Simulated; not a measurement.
# Pd4Cd6K, r2SCAN: a self-consistent calculation at fixed positions

Program: an electronic-structure code (development build), plane waves with its own PAW datasets. The cell is a known structure type with other elements put in, at an estimated volume. It was generated, and needn't be a real material.

## Input

Lengths are in Å, energies in eV and positions fractional. Keys for the starting density, mixing and convergence are left out.

```yaml
crystal:
  lattice:
    - [7.81624811, 0.0, 0.0]
    - [-3.90812405, 6.76907022, 0.0]
    - [0.0, 0.0, 4.30780736]
  atoms:
    - { symbol: Pd, position: [0.3333, 0.6667, 0.0] }
    - { symbol: Pd, position: [0.79441, 0.20559, 0.5] }
    - { symbol: Pd, position: [0.41118, 0.20559, 0.5] }
    - { symbol: Pd, position: [0.79441, 0.58882, 0.5] }
    - { symbol: Cd, position: [0.19539, 0.80461, 0.5] }
    - { symbol: Cd, position: [0.60922, 0.80461, 0.5] }
    - { symbol: Cd, position: [0.19539, 0.39078, 0.5] }
    - { symbol: Cd, position: [0.53424, 0.46576, 0.0] }
    - { symbol: Cd, position: [0.93152, 0.46576, 0.0] }
    - { symbol: Cd, position: [0.53424, 0.06848, 0.0] }
    - { symbol: K, position: [0.0, 0.0, 0.0] }
kpoints:
  mp_grid: { grid: [3, 3, 4], shift: [0.0, 0.0, 0.5] }
magnetization:
  spin_polarized: false
scf:
  occupations: { method: fermi_dirac, width: 0.054 }
  lower_state_search: "off"
hamiltonian:
  pseudopotentials: { kind: paw }
  xc: r2scan
basis:
  ecutwfc: 500
```

## Result

- Free energy: -79097.4157 eV per cell, -7190.6742 eV per atom (its zero depends on the PAW datasets)
- Energy extrapolated to zero smearing: -79097.3841 eV per cell
- Valence electrons: 201
- k-points at the start of the run: 8
- Spin: not polarised

Electrons near each atom are the smooth valence density's integral over a sphere (radii in Å: Pd 1.40, Cd 1.40, K 1.40). The spheres may overlap, only waves up to 11 Å⁻¹ are summed, and the values aren't ionic charges.

| Atom | Electrons |
|---|---|
| Pd 1 | 17.39 |
| Pd 2 | 17.33 |
| Pd 3 | 17.33 |
| Pd 4 | 17.33 |
| Cd 5 | 18.78 |
| Cd 6 | 18.78 |
| Cd 7 | 18.78 |
| Cd 8 | 18.81 |
| Cd 9 | 18.82 |
| Cd 10 | 18.82 |
| K 11 | 7.88 |

Long-wave Fourier components of the smooth valence density, as its integral over the cell times exp(-iG·r), in electrons:

| h k l | d, Å | Re | Im |
|---|---|---|---|
| 0 1 0 | 6.769 | -26.2 | -1.27 |
| 1 0 0 | 6.769 | -26.2 | 1.27 |
| 1 -1 0 | 6.769 | -26.3 | -1.28 |
| 0 0 1 | 4.308 | -22.5 | 0.00 |
| 1 1 0 | 3.908 | -7.20 | 0.00 |
| 1 -2 0 | 3.908 | -7.20 | 0.01 |
| 2 -1 0 | 3.908 | -7.20 | 0.01 |
| 0 1 1 | 3.634 | -11.1 | -1.39 |
| 0 1 -1 | 3.634 | -11.1 | -1.39 |
| 1 0 1 | 3.634 | -11.1 | 1.39 |
| 1 0 -1 | 3.634 | -11.1 | 1.39 |
| 1 -1 1 | 3.634 | -11.1 | -1.39 |
| 1 -1 -1 | 3.634 | -11.1 | -1.39 |
| 0 2 0 | 3.385 | -0.65 | -2.38 |

This state isn't known to be the ground state.
